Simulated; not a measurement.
# TmC4O4H, r2SCAN: a self-consistent calculation at fixed positions

Program: an electronic-structure code (development build), plane waves with its own PAW datasets. The system is an isolated atom, molecule or cluster in a periodic box.

## Input

Lengths are in Å, energies in eV and positions fractional. Keys for the starting density, mixing and convergence are left out.

```yaml
crystal:
  lattice:
    - [16.763358, 0.0, 0.0]
    - [0.0, 16.763358, 0.0]
    - [0.0, 0.0, 16.763358]
  atoms:
    - { symbol: Tm, position: [0.5, 0.5, 0.5], spin: 2 }
    - { symbol: C, position: [0.657654178, 0.5, 0.5] }
    - { symbol: O, position: [0.726256186, 0.5, 0.5] }
    - { symbol: C, position: [0.421172911, 0.636532523, 0.5] }
    - { symbol: O, position: [0.386871907, 0.695943605, 0.5] }
    - { symbol: C, position: [0.421172911, 0.363467477, 0.5] }
    - { symbol: O, position: [0.386871907, 0.304056395, 0.5] }
    - { symbol: C, position: [0.5, 0.5, 0.657654178] }
    - { symbol: O, position: [0.5, 0.5, 0.726256186] }
    - { symbol: H, position: [0.5, 0.5, 0.371783931] }
kpoints:
  mp_grid: { grid: [1, 1, 1], shift: [0.0, 0.0, 0.0] }
magnetization:
  spin_polarized: true
scf:
  occupations: { method: fermi_dirac }
hamiltonian:
  pseudopotentials: { kind: paw }
  xc: r2scan
total_charge: 1
basis:
  ecutwfc: 500
```

## Result

- Free energy: -16207.3032 eV per cell, -1620.7303 eV per atom (its zero depends on the PAW datasets)
- Energy extrapolated to zero smearing: -16207.2523 eV per cell
- Valence electrons: 63
- k-points at the start of the run: 1
- Spin: collinear
- Total spin moment of the cell: about 1.1 μB

Electrons near each atom are the smooth valence density's integral over a sphere (radii in Å: Tm 1.40, C 1.06, O 0.95, H 0.66). The spheres may overlap, only waves up to 11 Å⁻¹ are summed, and the values aren't ionic charges. The spin moments are the program's own, from other spheres that don't overlap.

| Atom | Electrons | Spin moment, μB |
|---|---|---|
| Tm 1 | 20.72 | 1.28 |
| C 2 | 4.66 | 0.00 |
| O 3 | 5.93 | 0.00 |
| C 4 | 4.66 | 0.00 |
| O 5 | 5.93 | -0.01 |
| C 6 | 4.66 | 0.00 |
| O 7 | 5.93 | -0.01 |
| C 8 | 4.68 | -0.01 |
| O 9 | 5.94 | -0.01 |
| H 10 | 0.61 | 0.00 |

Long-wave Fourier components of the smooth valence density, as its integral over the cell times exp(-iG·r), in electrons:

| h k l | d, Å | Re | Im |
|---|---|---|---|
| 0 0 1 | 16.763 | -54.9 | 8.07 |
| 0 1 0 | 16.763 | -51.6 | 0.00 |
| 1 0 0 | 16.763 | -51.6 | -2.31 |
| 0 1 1 | 11.854 | 43.8 | -7.96 |
| 0 1 -1 | 11.854 | 43.8 | 7.96 |
| 1 0 1 | 11.854 | 43.8 | -5.68 |
| 1 0 -1 | 11.854 | 43.8 | 10.2 |
| 1 1 0 | 11.854 | 42.7 | -4.04 |
| 1 -1 0 | 11.854 | 42.7 | -4.04 |
| 1 1 1 | 9.678 | -35.1 | 11.8 |
| 1 1 -1 | 9.678 | -35.1 | -3.86 |
| 1 -1 1 | 9.678 | -35.1 | 11.8 |
| 1 -1 -1 | 9.678 | -35.1 | -3.86 |
| 0 0 2 | 8.382 | 42.0 | -3.73 |

This state isn't known to be the ground state.
